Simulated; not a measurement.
# BaAlGeH, HSE06: a self-consistent calculation at fixed positions

Program: an electronic-structure code (development build), plane waves with its own PAW datasets. The cell is strained, with displaced atoms. It was generated, and needn't be a real material.

## Input

Lengths are in Å, energies in eV and positions fractional. Keys for the starting density, mixing and convergence are left out.

```yaml
crystal:
  lattice:
    - [2.20105, 3.776807, -0.018739]
    - [-2.072152, 3.702388, -0.04012]
    - [0.025668, -0.040796, 5.148815]
  atoms:
    - { symbol: Ba, position: [0.003788, 0.983792, 0.992417] }
    - { symbol: Al, position: [0.681408, 0.672336, 0.556589] }
    - { symbol: Ge, position: [0.313681, 0.346165, 0.459684] }
    - { symbol: H, position: [0.661464, 0.66865, 0.864323] }
kpoints:
  mp_grid: { grid: [3, 3, 2], shift: [0, 0, 0] }
magnetization:
  spin_polarized: false
scf:
  occupations: { method: cold, width: 0.0222 }
hamiltonian:
  pseudopotentials: { kind: paw }
  xc: hse06
basis:
  ecutwfc: 420
```

## Result

The hybrid ran on the mesh above. Its free energy and density were then corrected to a 5×5×4 mesh, by adding the change that a PBE run showed between the two meshes.

- Free energy: -10806.1380 eV per cell, -2701.5345 eV per atom (its zero depends on the PAW datasets)
- Valence electrons: 28
- k-points at the start of the run: 10
- Spin: not polarised

Electrons near each atom are the smooth valence density's integral over a sphere (radii in Å: Ba 1.40, Al 1.40, Ge 1.40, H 0.66). The spheres may overlap, only waves up to 11 Å⁻¹ are summed, and the values aren't ionic charges.

| Atom | Electrons |
|---|---|
| Ba 1 | 7.39 |
| Al 2 | 2.35 |
| Ge 3 | 13.10 |
| H 4 | 0.74 |

Long-wave Fourier components of the smooth valence density, as its integral over the cell times exp(-iG·r), in electrons:

| h k l | d, Å | Re | Im |
|---|---|---|---|
| 0 0 1 | 5.148 | -6.23 | -1.45 |
| 1 0 0 | 3.765 | -0.34 | -8.62 |
| 1 1 0 | 3.737 | -2.14 | 8.09 |
| 0 1 0 | 3.654 | -2.39 | -6.89 |
| 1 1 -1 | 3.048 | 5.90 | -8.88 |
| 1 0 1 | 3.041 | 4.17 | 9.39 |
| 1 0 -1 | 3.038 | 10.1 | 7.90 |
| 0 1 -1 | 3.004 | 11.4 | 6.94 |
| 1 1 1 | 3.002 | 11.2 | -6.67 |
| 0 1 1 | 2.957 | 5.87 | 9.21 |
| 0 0 2 | 2.574 | 10.1 | 5.04 |
| 2 1 0 | 2.186 | 9.61 | 1.41 |
| 1 1 -2 | 2.136 | 0.44 | 7.96 |
| 1 -1 0 | 2.136 | 9.21 | 1.41 |

This state isn't known to be the ground state.
